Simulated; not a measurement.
# Tb3S3Mg4Rh2Si2, a composed functional: a self-consistent calculation at fixed positions

Program: an electronic-structure code (development build), plane waves with its own PAW datasets. The cell is a stack of two films. It was generated, and needn't be a real material.

## Input

Lengths are in Å, energies in eV and positions fractional. Keys for the starting density, mixing and convergence are left out.

```yaml
crystal:
  lattice:
    - [4.018899, 0.034087, 0.060139]
    - [1.979929, -3.56884, 0.060709]
    - [0.275976, -0.162359, 18.626963]
  atoms:
    - { symbol: Tb, position: [0.1138, 0.021935, 0.125109] }
    - { symbol: Tb, position: [0.461896, 0.375455, 0.267671] }
    - { symbol: Tb, position: [0.711621, 0.80035, 0.446381] }
    - { symbol: S, position: [0.435466, 0.369026, 0.041366] }
    - { symbol: S, position: [0.747741, 0.742173, 0.206229] }
    - { symbol: S, position: [0.10213, 0.072636, 0.355989] }
    - { symbol: Mg, position: [0.744311, 0.83783, 0.61908] }
    - { symbol: Mg, position: [0.104063, 0.158776, 0.852421] }
    - { symbol: Mg, position: [0.729308, 0.874953, 0.785136] }
    - { symbol: Mg, position: [0.0694, 0.131832, 0.546812] }
    - { symbol: Rh, position: [0.753123, 0.793119, 0.939919] }
    - { symbol: Rh, position: [0.085641, 0.184915, 0.701017] }
    - { symbol: Si, position: [0.364292, 0.516515, 0.934834] }
    - { symbol: Si, position: [0.361218, 0.516295, 0.699741] }
kpoints:
  mp_grid: { grid: [5, 5, 1], shift: [0.0, 0.5, 0.0] }
magnetization:
  spin_polarized: false
scf:
  occupations: { method: fermi_dirac }
  lower_state_search: "off"
hamiltonian:
  pseudopotentials: { kind: paw }
  xc: { exchange: rpbe, correlation: lda }
basis:
  ecutwfc: 420
```

## Result

- Free energy: -54834.7907 eV per cell, -3916.7708 eV per atom (its zero depends on the PAW datasets)
- Energy extrapolated to zero smearing: -54834.2746 eV per cell
- Valence electrons: 157
- k-points at the start of the run: 13
- Spin: not polarised

Electrons near each atom are the smooth valence density's integral over a sphere (radii in Å: Tb 1.40, S 1.32, Mg 1.40, Rh 1.40, Si 1.40). The spheres may overlap, only waves up to 11 Å⁻¹ are summed, and the values aren't ionic charges.

| Atom | Electrons |
|---|---|
| Tb 1 | 16.98 |
| Tb 2 | 17.08 |
| Tb 3 | 16.94 |
| S 4 | 5.66 |
| S 5 | 5.72 |
| S 6 | 5.50 |
| Mg 7 | 9.21 |
| Mg 8 | 9.15 |
| Mg 9 | 9.17 |
| Mg 10 | 9.14 |
| Rh 11 | 16.57 |
| Rh 12 | 16.73 |
| Si 13 | 4.23 |
| Si 14 | 3.93 |

Long-wave Fourier components of the smooth valence density, as its integral over the cell times exp(-iG·r), in electrons:

| h k l | d, Å | Re | Im |
|---|---|---|---|
| 0 0 1 | 18.619 | 1.40 | 4.77 |
| 0 0 2 | 9.309 | -9.22 | -2.39 |
| 0 0 3 | 6.206 | -2.72 | 3.62 |
| 0 0 4 | 4.655 | 1.43 | 18.1 |
| 0 0 5 | 3.724 | -17.3 | -2.78 |
| 0 1 0 | 3.585 | 32.2 | 1.61 |
| 0 1 1 | 3.532 | -3.28 | 13.2 |
| 1 0 0 | 3.530 | 14.0 | 11.8 |
| 0 1 -1 | 3.509 | 0.16 | -13.6 |
| 1 0 1 | 3.480 | -8.35 | 11.7 |
| 1 1 0 | 3.479 | -20.2 | -10.6 |
| 1 0 -1 | 3.458 | 8.46 | -27.4 |
| 1 1 1 | 3.442 | 20.4 | -17.3 |
| 1 1 -1 | 3.399 | -4.25 | 24.8 |

This state isn't known to be the ground state.
